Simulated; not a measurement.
# Ge3P3Ag3, PBE: a self-consistent calculation at fixed positions

Program: an electronic-structure code (development build), plane waves with its own PAW datasets. The cell is a known structure type with other elements put in, at an estimated volume. It was generated, and needn't be a real material.

## Input

Lengths are in Å, energies in eV and positions fractional. Keys for the starting density, mixing and convergence are left out.

```yaml
crystal:
  lattice:
    - [6.834111, 0.0, 0.0]
    - [-3.417056, 5.918517, 0.0]
    - [0.0, 0.0, 4.010597]
  atoms:
    - { symbol: Ge, position: [0.0, 0.0, 0.0] }
    - { symbol: P, position: [0.58159, 0.0, 0.0] }
    - { symbol: P, position: [0.41841, 0.41841, 0.0] }
    - { symbol: P, position: [0.0, 0.58159, 0.0] }
    - { symbol: Ge, position: [0.3333, 0.6667, 0.5] }
    - { symbol: Ge, position: [0.6667, 0.3333, 0.5] }
    - { symbol: Ag, position: [0.25011, 0.0, 0.5] }
    - { symbol: Ag, position: [0.74989, 0.74989, 0.5] }
    - { symbol: Ag, position: [0.0, 0.25011, 0.5] }
kpoints:
  mp_grid: { grid: [3, 3, 5], shift: [0.0, 0.0, 0.0] }
magnetization:
  spin_polarized: false
scf:
  occupations: { method: fermi_dirac }
  lower_state_search: "off"
hamiltonian:
  pseudopotentials: { kind: paw }
  xc: pbe
basis:
  ecutwfc: 420
```

## Result

- Free energy: -37919.0399 eV per cell, -4213.2267 eV per atom (its zero depends on the PAW datasets)
- Energy extrapolated to zero smearing: -37918.9544 eV per cell
- Valence electrons: 114
- k-points at the start of the run: 12
- Spin: not polarised

Electrons near each atom are the smooth valence density's integral over a sphere (radii in Å: Ge 1.40, P 1.39, Ag 1.40). The spheres may overlap, only waves up to 11 Å⁻¹ are summed, and the values aren't ionic charges.

| Atom | Electrons |
|---|---|
| Ge 1 | 12.96 |
| P 2 | 4.08 |
| P 3 | 4.08 |
| P 4 | 4.08 |
| Ge 5 | 12.78 |
| Ge 6 | 12.78 |
| Ag 7 | 18.19 |
| Ag 8 | 18.19 |
| Ag 9 | 18.19 |

Long-wave Fourier components of the smooth valence density, as its integral over the cell times exp(-iG·r), in electrons:

| h k l | d, Å | Re | Im |
|---|---|---|---|
| 0 1 0 | 5.918 | 14.0 | 0.00 |
| 1 0 0 | 5.918 | 14.0 | 0.00 |
| 1 -1 0 | 5.918 | 14.0 | 0.00 |
| 0 0 1 | 4.011 | -47.3 | 0.00 |
| 1 1 0 | 3.417 | 14.5 | -23.3 |
| 1 -2 0 | 3.417 | 14.5 | -23.3 |
| 2 -1 0 | 3.417 | 14.5 | 23.3 |
| 0 1 1 | 3.320 | 5.27 | 0.00 |
| 0 1 -1 | 3.320 | 5.27 | 0.00 |
| 1 0 1 | 3.320 | 5.27 | 0.00 |
| 1 0 -1 | 3.320 | 5.27 | 0.00 |
| 1 -1 1 | 3.320 | 5.28 | 0.00 |
| 1 -1 -1 | 3.320 | 5.28 | 0.00 |
| 0 2 0 | 2.959 | -9.09 | 0.00 |

This state isn't known to be the ground state.
